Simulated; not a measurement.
# Si2As6Ba4, r2SCAN: a self-consistent calculation at fixed positions

Program: an electronic-structure code (development build), plane waves with its own PAW datasets. The cell is a known structure type with other elements put in, at an estimated volume. It was generated, and needn't be a real material.

## Input

Lengths are in Å, energies in eV and positions fractional. Keys for the starting density, mixing and convergence are left out.

```yaml
crystal:
  lattice:
    - [1.969546, 3.411352, 0.0]
    - [-1.969546, 3.411352, 0.0]
    - [0.0, 0.0, 22.657552]
  atoms:
    - { symbol: Si, position: [0.0, 0.0, 0.25] }
    - { symbol: Si, position: [0.0, 0.0, 0.75] }
    - { symbol: As, position: [0.3333, 0.3334, 0.3654] }
    - { symbol: As, position: [0.6666, 0.6667, 0.8654] }
    - { symbol: As, position: [0.3333, 0.3334, 0.1346] }
    - { symbol: As, position: [0.6667, 0.6667, 0.6346] }
    - { symbol: As, position: [0.0, 0.0, 0.0] }
    - { symbol: As, position: [0.0, 0.0, 0.5] }
    - { symbol: Ba, position: [0.6667, 0.6666, 0.0723] }
    - { symbol: Ba, position: [0.3334, 0.3333, 0.5723] }
    - { symbol: Ba, position: [0.6667, 0.6666, 0.4277] }
    - { symbol: Ba, position: [0.3333, 0.3333, 0.9277] }
kpoints:
  mp_grid: { grid: [5, 5, 1], shift: [0.0, 0.0, 0.0] }
magnetization:
  spin_polarized: false
scf:
  occupations: { method: fermi_dirac }
  lower_state_search: "off"
hamiltonian:
  pseudopotentials: { kind: paw }
  xc: r2scan
basis:
  ecutwfc: 500
```

## Result

- Free energy: -54308.6067 eV per cell, -4525.7172 eV per atom (its zero depends on the PAW datasets)
- Energy extrapolated to zero smearing: -54308.4674 eV per cell
- Valence electrons: 138
- k-points at the start of the run: 9
- Spin: not polarised

Electrons near each atom are the smooth valence density's integral over a sphere (radii in Å: Si 1.40, As 1.40, Ba 1.40). The spheres may overlap, only waves up to 11 Å⁻¹ are summed, and the values aren't ionic charges.

| Atom | Electrons |
|---|---|
| Si 1 | 2.42 |
| Si 2 | 2.42 |
| As 3 | 14.12 |
| As 4 | 14.12 |
| As 5 | 14.12 |
| As 6 | 14.12 |
| As 7 | 14.43 |
| As 8 | 14.43 |
| Ba 9 | 7.83 |
| Ba 10 | 7.83 |
| Ba 11 | 7.83 |
| Ba 12 | 7.83 |

Long-wave Fourier components of the smooth valence density, as its integral over the cell times exp(-iG·r), in electrons:

| h k l | d, Å | Re | Im |
|---|---|---|---|
| 0 0 2 | 11.329 | 37.4 | 0.00 |
| 0 0 4 | 5.664 | -26.5 | 0.00 |
| 0 0 6 | 3.776 | 18.1 | 0.00 |
| 0 1 0 | 3.411 | -5.90 | 0.00 |
| 1 1 0 | 3.411 | -5.90 | 0.00 |
| 1 0 0 | 3.411 | -5.90 | 0.00 |
| 0 1 1 | 3.373 | -21.7 | 0.01 |
| 0 1 -1 | 3.373 | 21.7 | -0.01 |
| 1 0 1 | 3.373 | -21.7 | -0.01 |
| 1 0 -1 | 3.373 | 21.7 | 0.00 |
| 1 1 1 | 3.373 | 21.7 | -0.01 |
| 1 1 -1 | 3.373 | -21.7 | 0.00 |
| 0 1 2 | 3.267 | 16.7 | 0.00 |
| 0 1 -2 | 3.267 | 16.7 | 0.00 |

This state isn't known to be the ground state.
